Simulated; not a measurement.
# F6Rh2Ge2Ba2Zn2, a composed functional: a self-consistent calculation at fixed positions

Program: an electronic-structure code (development build), plane waves with its own PAW datasets. The cell is a stack of two films. It was generated, and needn't be a real material.

## Input

Lengths are in Å, energies in eV and positions fractional. Keys for the starting density, mixing and convergence are left out.

```yaml
crystal:
  lattice:
    - [4.641319, 0.126137, 0.032001]
    - [-2.204407, 4.321301, -0.065615]
    - [0.092822, -0.15615, 13.894283]
  atoms:
    - { symbol: F, position: [0.589399, 0.158121, 0.259143] }
    - { symbol: F, position: [0.67254, 0.325688, 0.029264] }
    - { symbol: F, position: [0.132971, 0.228307, 0.142494] }
    - { symbol: F, position: [0.490692, 0.605383, 0.312934] }
    - { symbol: F, position: [0.022278, 0.687619, 0.198952] }
    - { symbol: F, position: [0.566319, 0.785653, 0.083794] }
    - { symbol: Rh, position: [0.036939, 0.372123, 0.2816] }
    - { symbol: Rh, position: [0.363341, 0.020012, 0.114824] }
    - { symbol: Ge, position: [0.106326, 0.133243, 0.73016] }
    - { symbol: Ge, position: [0.449168, 0.811031, 0.423281] }
    - { symbol: Ba, position: [0.775095, 0.455705, 0.576496] }
    - { symbol: Ba, position: [0.772931, 0.467573, 0.881797] }
    - { symbol: Zn, position: [0.113887, 0.136327, 0.426807] }
    - { symbol: Zn, position: [0.438404, 0.79928, 0.731112] }
kpoints:
  mp_grid: { grid: [4, 4, 2], shift: [0.5, 0.0, 0.5] }
magnetization:
  spin_polarized: false
scf:
  occupations: { method: fermi_dirac, width: 0.0748 }
  lower_state_search: "off"
hamiltonian:
  pseudopotentials: { kind: paw }
  xc: { exchange: r2scan, correlation: pbesol }
basis:
  ecutwfc: 500
```

## Result

- Free energy: -44938.0541 eV per cell, -3209.8610 eV per atom (its zero depends on the PAW datasets)
- Energy extrapolated to zero smearing: -44937.9572 eV per cell
- Valence electrons: 148
- k-points at the start of the run: 16
- Spin: not polarised

Electrons near each atom are the smooth valence density's integral over a sphere (radii in Å: F 0.96, Rh 1.40, Ge 1.40, Ba 1.40, Zn 1.40). The spheres may overlap, only waves up to 11 Å⁻¹ are summed, and the values aren't ionic charges.

| Atom | Electrons |
|---|---|
| F 1 | 6.76 |
| F 2 | 6.81 |
| F 3 | 6.82 |
| F 4 | 6.79 |
| F 5 | 6.75 |
| F 6 | 6.79 |
| Rh 7 | 16.45 |
| Rh 8 | 16.85 |
| Ge 9 | 12.84 |
| Ge 10 | 13.00 |
| Ba 11 | 7.34 |
| Ba 12 | 7.43 |
| Zn 13 | 11.19 |
| Zn 14 | 11.07 |

Long-wave Fourier components of the smooth valence density, as its integral over the cell times exp(-iG·r), in electrons:

| h k l | d, Å | Re | Im |
|---|---|---|---|
| 0 0 1 | 13.890 | -1.70 | -32.9 |
| 0 0 2 | 6.945 | -25.0 | -7.85 |
| 0 0 3 | 4.630 | 1.38 | -31.8 |
| 0 1 0 | 4.379 | 9.97 | -11.4 |
| 0 1 -1 | 4.204 | 8.33 | -7.58 |
| 1 0 0 | 4.192 | -7.11 | -17.3 |
| 0 1 1 | 4.149 | -5.83 | -2.08 |
| 1 0 1 | 4.015 | -14.8 | 7.94 |
| 1 0 -1 | 4.011 | 1.29 | 6.23 |
| 1 -1 0 | 4.009 | -11.5 | 10.5 |
| 1 -1 1 | 3.876 | -2.52 | -6.80 |
| 1 -1 -1 | 3.828 | -12.9 | -32.6 |
| 0 1 -2 | 3.743 | 4.12 | 18.0 |
| 0 1 2 | 3.666 | 0.62 | -8.14 |

This state isn't known to be the ground state.
